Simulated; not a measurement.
# Te4Se2La2, PBE0: a self-consistent calculation at fixed positions

Program: an electronic-structure code (development build), plane waves with its own PAW datasets. The cell is strained, with displaced atoms. It was generated, and needn't be a real material.

## Input

Lengths are in Å, energies in eV and positions fractional. Keys for the starting density, mixing and convergence are left out.

```yaml
crystal:
  lattice:
    - [4.192735, 0.057294, 0.091231]
    - [1.926965, -12.854642, -0.073437]
    - [-0.091485, -0.040377, -4.313031]
  atoms:
    - { symbol: Te, position: [0.953776, 0.129745, 0.73891] }
    - { symbol: Te, position: [0.043485, 0.857599, 0.281895] }
    - { symbol: Te, position: [0.625336, 0.850728, 0.696786] }
    - { symbol: Te, position: [0.461866, 0.141084, 0.238685] }
    - { symbol: Se, position: [0.303792, 0.40987, 0.765287] }
    - { symbol: Se, position: [0.719356, 0.591214, 0.214036] }
    - { symbol: La, position: [0.177465, 0.649181, 0.770032] }
    - { symbol: La, position: [0.823423, 0.355134, 0.274627] }
kpoints:
  mp_grid: { grid: [3, 1, 3], shift: [0, 0, 0] }
magnetization:
  spin_polarized: false
scf:
  occupations: { method: fermi_dirac }
hamiltonian:
  pseudopotentials: { kind: paw }
  xc: pbe0
basis:
  ecutwfc: 420
```

## Result

The hybrid ran on the mesh above. Its free energy and density were then corrected to a 4×2×4 mesh, by adding the change that a PBE run showed between the two meshes.

- Free energy: -51391.5446 eV per cell, -6423.9431 eV per atom (its zero depends on the PAW datasets)
- Valence electrons: 118
- k-points at the start of the run: 5
- Spin: not polarised

Electrons near each atom are the smooth valence density's integral over a sphere (radii in Å: Te 1.40, Se 1.40, La 1.40). The spheres may overlap, only waves up to 11 Å⁻¹ are summed, and the values aren't ionic charges.

| Atom | Electrons |
|---|---|
| Te 1 | 14.06 |
| Te 2 | 14.19 |
| Te 3 | 14.20 |
| Te 4 | 14.08 |
| Se 5 | 15.14 |
| Se 6 | 15.17 |
| La 7 | 8.12 |
| La 8 | 8.08 |

Long-wave Fourier components of the smooth valence density, as the integral over the cell of the density times exp(-iG·r), in electrons:

| h k l | d, Å | Re | Im |
|---|---|---|---|
| 0 1 0 | 12.878 | 0.46 | 1.56 |
| 0 2 0 | 6.439 | -3.22 | -0.65 |
| 0 0 1 | 4.309 | -2.27 | -0.08 |
| 0 3 0 | 4.293 | -26.4 | -4.57 |
| 1 0 0 | 4.152 | 1.45 | 6.21 |
| 1 1 0 | 4.117 | -3.64 | 6.80 |
| 0 1 1 | 4.109 | -3.39 | -2.88 |
| 0 1 -1 | 4.065 | -10.9 | -2.52 |
| 1 -1 0 | 3.804 | 14.0 | -0.80 |
| 1 2 0 | 3.726 | 5.96 | 0.32 |
| 0 2 1 | 3.611 | -8.10 | -7.63 |
| 0 2 -1 | 3.552 | 14.3 | -8.93 |
| 1 -2 0 | 3.292 | -11.0 | -2.24 |
| 0 4 0 | 3.220 | -57.9 | -4.13 |

This state isn't known to be the ground state.
